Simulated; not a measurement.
# Au6Zn2, RPBE: a self-consistent calculation at fixed positions

Program: an electronic-structure code (development build), plane waves with its own PAW datasets. The cell is a known structure type with other elements put in, then strained and with its atoms displaced. It was generated, and needn't be a real material.

## Input

Lengths are in Å, energies in eV and positions fractional. Keys for the starting density, mixing and convergence are left out.

```yaml
crystal:
  lattice:
    - [0.074929, -0.00315, 6.287472]
    - [4.937501, -3.588121, 3.205865]
    - [4.946862, 3.707155, -3.0852]
  atoms:
    - { symbol: Au, position: [0.468646, 0.001098, 0.449715] }
    - { symbol: Au, position: [0.979315, 0.984962, 0.490498] }
    - { symbol: Au, position: [0.474065, 0.452858, 0.998741] }
    - { symbol: Au, position: [0.002016, 0.55089, 0.066133] }
    - { symbol: Zn, position: [0.513426, 0.056916, 0.023666] }
    - { symbol: Au, position: [0.568251, 0.515677, 0.552181] }
    - { symbol: Au, position: [0.006216, 0.526092, 0.48386] }
    - { symbol: Zn, position: [0.928406, 0.946737, 0.046119] }
kpoints:
  mp_grid: { grid: [4, 3, 3], shift: [0.0, 0.0, 0.0] }
magnetization:
  spin_polarized: false
scf:
  occupations: { method: fermi_dirac }
  lower_state_search: "off"
hamiltonian:
  pseudopotentials: { kind: paw }
  xc: rpbe
basis:
  ecutwfc: 420
```

## Result

- Free energy: -85625.4511 eV per cell, -10703.1814 eV per atom (its zero depends on the PAW datasets)
- Energy extrapolated to zero smearing: -85625.3895 eV per cell
- Valence electrons: 138
- k-points at the start of the run: 19
- Spin: not polarised

Electrons near each atom are the smooth valence density's integral over a sphere (radii in Å: Au 1.40, Zn 1.40). The spheres may overlap, only waves up to 11 Å⁻¹ are summed, and the values aren't ionic charges.

| Atom | Electrons |
|---|---|
| Au 1 | 17.54 |
| Au 2 | 17.56 |
| Au 3 | 17.61 |
| Au 4 | 17.64 |
| Zn 5 | 10.97 |
| Au 6 | 17.52 |
| Au 7 | 17.55 |
| Zn 8 | 11.01 |

Long-wave Fourier components of the smooth valence density, as its integral over the cell times exp(-iG·r), in electrons:

| h k l | d, Å | Re | Im |
|---|---|---|---|
| 0 0 1 | 5.934 | -12.1 | -13.8 |
| 0 1 0 | 5.801 | -11.3 | 5.93 |
| 1 1 0 | 5.363 | -4.83 | 20.1 |
| 1 0 -1 | 5.247 | -3.80 | 7.80 |
| 0 1 1 | 4.940 | -8.06 | -13.4 |
| 1 1 -1 | 4.764 | -6.72 | 11.4 |
| 1 0 0 | 4.757 | 0.76 | 7.48 |
| 0 1 -1 | 3.645 | -10.2 | 1.72 |
| 1 1 1 | 3.486 | 5.88 | 35.7 |
| 1 2 0 | 3.434 | -0.33 | 2.28 |
| 1 0 -2 | 3.424 | -6.98 | 13.0 |
| 1 -1 -1 | 3.370 | 3.05 | -11.2 |
| 2 1 -1 | 3.143 | -16.3 | -18.2 |
| 1 0 1 | 3.031 | -5.30 | -8.83 |

This state isn't known to be the ground state.
